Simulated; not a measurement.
# H8W2N2, a composed functional: a self-consistent calculation at fixed positions

Program: an electronic-structure code (development build), plane waves with its own PAW datasets. The cell is a known structure type with other elements put in, at an estimated volume. It was generated, and needn't be a real material.

## Input

Lengths are in Å, energies in eV and positions fractional. Keys for the starting density, mixing and convergence are left out.

```yaml
crystal:
  lattice:
    - [2.317087, 4.013311, 0.0]
    - [-2.317087, 4.013311, 0.0]
    - [0.0, 0.0, 7.478632]
  atoms:
    - { symbol: H, position: [0.457536, 0.084928, 0.428051] }
    - { symbol: H, position: [0.915072, 0.542464, 0.928051] }
    - { symbol: H, position: [0.457587, 0.457571, 0.428071] }
    - { symbol: H, position: [0.542429, 0.915158, 0.928071] }
    - { symbol: H, position: [0.084842, 0.457571, 0.428071] }
    - { symbol: H, position: [0.542429, 0.542413, 0.928071] }
    - { symbol: H, position: [0.3333, 0.3334, 0.217] }
    - { symbol: H, position: [0.6666, 0.6667, 0.717] }
    - { symbol: W, position: [0.3333, 0.3334, 0.0] }
    - { symbol: W, position: [0.6666, 0.6667, 0.5] }
    - { symbol: "N", position: [0.3333, 0.3334, 0.3781] }
    - { symbol: "N", position: [0.6666, 0.6667, 0.8781] }
kpoints:
  mp_grid: { grid: [5, 5, 3], shift: [0.0, 0.0, 0.5] }
magnetization:
  spin_polarized: false
scf:
  occupations: { method: fermi_dirac, width: 0.0238 }
  lower_state_search: "off"
hamiltonian:
  pseudopotentials: { kind: paw }
  xc: { exchange: { rpbe: 0.71, slater: 0.29 }, correlation: vwn5 }
basis:
  ecutwfc: 420
```

## Result

- Free energy: -21646.6009 eV per cell, -1803.8834 eV per atom (its zero depends on the PAW datasets)
- Energy extrapolated to zero smearing: -21646.5875 eV per cell
- Valence electrons: 46
- k-points at the start of the run: 24
- Spin: not polarised

Electrons near each atom are the smooth valence density's integral over a sphere (radii in Å: H 0.66, W 1.40, N 1.02). The spheres may overlap, only waves up to 11 Å⁻¹ are summed, and the values aren't ionic charges.

| Atom | Electrons |
|---|---|
| H 1 | 0.98 |
| H 2 | 0.98 |
| H 3 | 0.98 |
| H 4 | 0.98 |
| H 5 | 0.98 |
| H 6 | 0.98 |
| H 7 | 0.90 |
| H 8 | 0.90 |
| W 9 | 12.60 |
| W 10 | 12.60 |
| N 11 | 5.38 |
| N 12 | 5.38 |

Long-wave Fourier components of the smooth valence density, as its integral over the cell times exp(-iG·r), in electrons:

| h k l | d, Å | Re | Im |
|---|---|---|---|
| 0 1 0 | 4.013 | -15.8 | 0.00 |
| 1 0 0 | 4.013 | -15.8 | 0.00 |
| 1 1 0 | 4.013 | -15.8 | 0.00 |
| 0 0 2 | 3.739 | 19.7 | 10.3 |
| 0 1 1 | 3.536 | -6.26 | -9.41 |
| 0 1 -1 | 3.536 | 6.25 | -9.42 |
| 1 0 1 | 3.536 | -6.25 | -9.42 |
| 1 0 -1 | 3.536 | 6.26 | -9.41 |
| 1 1 1 | 3.536 | 6.26 | 9.42 |
| 1 1 -1 | 3.536 | -6.26 | 9.42 |
| 0 1 2 | 2.736 | -6.98 | -3.77 |
| 0 1 -2 | 2.736 | -6.97 | 3.77 |
| 1 0 2 | 2.736 | -6.97 | -3.77 |
| 1 0 -2 | 2.736 | -6.98 | 3.77 |

This state isn't known to be the ground state.
